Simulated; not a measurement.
# Ba2O6FW, RPBE: a self-consistent calculation at fixed positions

Program: an electronic-structure code (development build), plane waves with its own PAW datasets. The cell is a slab in vacuum. It was generated, and needn't be a real material.

## Input

Lengths are in Å, energies in eV and positions fractional. Keys for the starting density, mixing and convergence are left out.

```yaml
crystal:
  lattice:
    - [5.699136, 0.0, 0.0]
    - [2.813617, 4.990261, 0.0]
    - [0.0, 0.0, 20.64511821]
  atoms:
    - { symbol: Ba, position: [0.298582, 0.287119, 0.41171961] }
    - { symbol: Ba, position: [0.954198, 0.960926, 0.53528472] }
    - { symbol: O, position: [0.435867, 0.463096, 0.52496259] }
    - { symbol: O, position: [0.795736, 0.277738, 0.41599496] }
    - { symbol: O, position: [0.785554, 0.808815, 0.41935112] }
    - { symbol: O, position: [0.465809, 0.961967, 0.52997342] }
    - { symbol: O, position: [0.30382, 0.796994, 0.41326405] }
    - { symbol: O, position: [0.947388, 0.467076, 0.53299829] }
    - { symbol: F, position: [0.294566, 0.270282, 0.58828039] }
    - { symbol: W, position: [0.610619, 0.623931, 0.47124151] }
kpoints:
  mp_grid: { grid: [4, 4, 1], shift: [0.5, 0.5, 0.0] }
magnetization:
  spin_polarized: false
scf:
  occupations: { method: fermi_dirac, width: 0.0105 }
  lower_state_search: "off"
hamiltonian:
  pseudopotentials: { kind: paw }
  xc: rpbe
efield:
  axis: 3
  dipole_correction: true
basis:
  ecutwfc: 420
```

## Result

- Free energy: -26539.9861 eV per cell, -2653.9986 eV per atom (its zero depends on the PAW datasets)
- Energy extrapolated to zero smearing: -26539.9821 eV per cell
- Valence electrons: 77
- k-points at the start of the run: 8
- Spin: not polarised

Electrons near each atom are the smooth valence density's integral over a sphere (radii in Å: Ba 1.40, O 0.95, F 0.96, W 1.40). The spheres may overlap, only waves up to 11 Å⁻¹ are summed, and the values aren't ionic charges.

| Atom | Electrons |
|---|---|
| Ba 1 | 7.36 |
| Ba 2 | 7.35 |
| O 3 | 5.56 |
| O 4 | 5.51 |
| O 5 | 5.51 |
| O 6 | 5.49 |
| O 7 | 5.58 |
| O 8 | 5.48 |
| F 9 | 6.45 |
| W 10 | 12.66 |

Long-wave Fourier components of the smooth valence density, as its integral over the cell times exp(-iG·r), in electrons:

| h k l | d, Å | Re | Im |
|---|---|---|---|
| 0 0 1 | 20.645 | -70.3 | -7.48 |
| 0 0 2 | 10.323 | 52.6 | 11.7 |
| 0 0 3 | 6.882 | -29.5 | -10.8 |
| 0 0 4 | 5.161 | 7.99 | 5.33 |
| 0 1 0 | 4.990 | -6.39 | 0.27 |
| 1 0 0 | 4.964 | -9.91 | 0.27 |
| 1 1 0 | 4.934 | -5.23 | -6.02 |
| 0 1 1 | 4.851 | 10.2 | -0.68 |
| 0 1 -1 | 4.851 | 2.43 | -1.93 |
| 1 0 1 | 4.827 | 13.1 | 0.27 |
| 1 0 -1 | 4.827 | 5.61 | -2.81 |
| 1 1 1 | 4.799 | 1.21 | 3.05 |
| 1 1 -1 | 4.799 | 7.38 | 9.42 |
| 0 1 2 | 4.493 | -13.0 | 2.62 |

This state isn't known to be the ground state.
